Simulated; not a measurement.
# Rh4S8, a composed functional: a self-consistent calculation at fixed positions

Program: an electronic-structure code (development build), plane waves with its own PAW datasets. The cell matches entry 5910087 of the Crystallography Open Database, at 1.012 times its volume per atom.

## Input

Lengths are in Å, energies in eV and positions fractional. Keys for the starting density, mixing and convergence are left out.

```yaml
crystal:
  lattice:
    - [5.59201256, 0.0, 0.0]
    - [0.0, 5.59201256, 0.0]
    - [0.0, 0.0, 5.59201256]
  atoms:
    - { symbol: Rh, position: [0.0, 0.0, 0.0] }
    - { symbol: Rh, position: [0.5, 0.0, 0.5] }
    - { symbol: Rh, position: [0.5, 0.5, 0.0] }
    - { symbol: Rh, position: [0.0, 0.5, 0.5] }
    - { symbol: S, position: [0.384, 0.384, 0.384] }
    - { symbol: S, position: [0.116, 0.616, 0.884] }
    - { symbol: S, position: [0.884, 0.116, 0.616] }
    - { symbol: S, position: [0.616, 0.884, 0.116] }
    - { symbol: S, position: [0.616, 0.616, 0.616] }
    - { symbol: S, position: [0.884, 0.384, 0.116] }
    - { symbol: S, position: [0.116, 0.884, 0.384] }
    - { symbol: S, position: [0.384, 0.116, 0.884] }
kpoints:
  mp_grid: { grid: [3, 3, 3], shift: [0.0, 0.0, 0.0] }
magnetization:
  spin_polarized: false
scf:
  occupations: { method: gaussian, width: 0.2472 }
  lower_state_search: "off"
hamiltonian:
  pseudopotentials: { kind: paw }
  xc: { exchange: rpbe, correlation: pbe }
basis:
  ecutwfc: 420
```

## Result

- Free energy: -32888.7755 eV per cell, -2740.7313 eV per atom (its zero depends on the PAW datasets)
- Energy extrapolated to zero smearing: -32888.6783 eV per cell
- Valence electrons: 116
- k-points at the start of the run: 4
- Spin: not polarised

Electrons near each atom are the smooth valence density's integral over a sphere (radii in Å: Rh 1.40, S 1.32). The spheres may overlap, only waves up to 11 Å⁻¹ are summed, and the values aren't ionic charges.

| Atom | Electrons |
|---|---|
| Rh 1 | 16.74 |
| Rh 2 | 16.74 |
| Rh 3 | 16.74 |
| Rh 4 | 16.74 |
| S 5 | 5.60 |
| S 6 | 5.60 |
| S 7 | 5.60 |
| S 8 | 5.60 |
| S 9 | 5.60 |
| S 10 | 5.60 |
| S 11 | 5.60 |
| S 12 | 5.60 |

Long-wave Fourier components of the smooth valence density, as its integral over the cell times exp(-iG·r), in electrons:

| h k l | d, Å | Re | Im |
|---|---|---|---|
| 1 1 1 | 3.228 | 35.8 | 0.00 |
| 1 1 -1 | 3.228 | 35.8 | 0.00 |
| 1 -1 1 | 3.228 | 35.8 | 0.00 |
| 1 -1 -1 | 3.228 | 35.8 | 0.00 |
| 0 0 2 | 2.796 | 42.2 | 0.00 |
| 0 2 0 | 2.796 | 42.2 | 0.00 |
| 2 0 0 | 2.796 | 42.2 | 0.00 |
| 0 2 1 | 2.501 | 9.24 | 0.00 |
| 0 2 -1 | 2.501 | -9.24 | 0.00 |
| 1 0 2 | 2.501 | 9.24 | 0.00 |
| 1 0 -2 | 2.501 | -9.24 | 0.00 |
| 2 1 0 | 2.501 | 9.24 | 0.00 |
| 2 -1 0 | 2.501 | -9.24 | 0.00 |
| 1 1 2 | 2.283 | -5.38 | 0.00 |

This state isn't known to be the ground state.
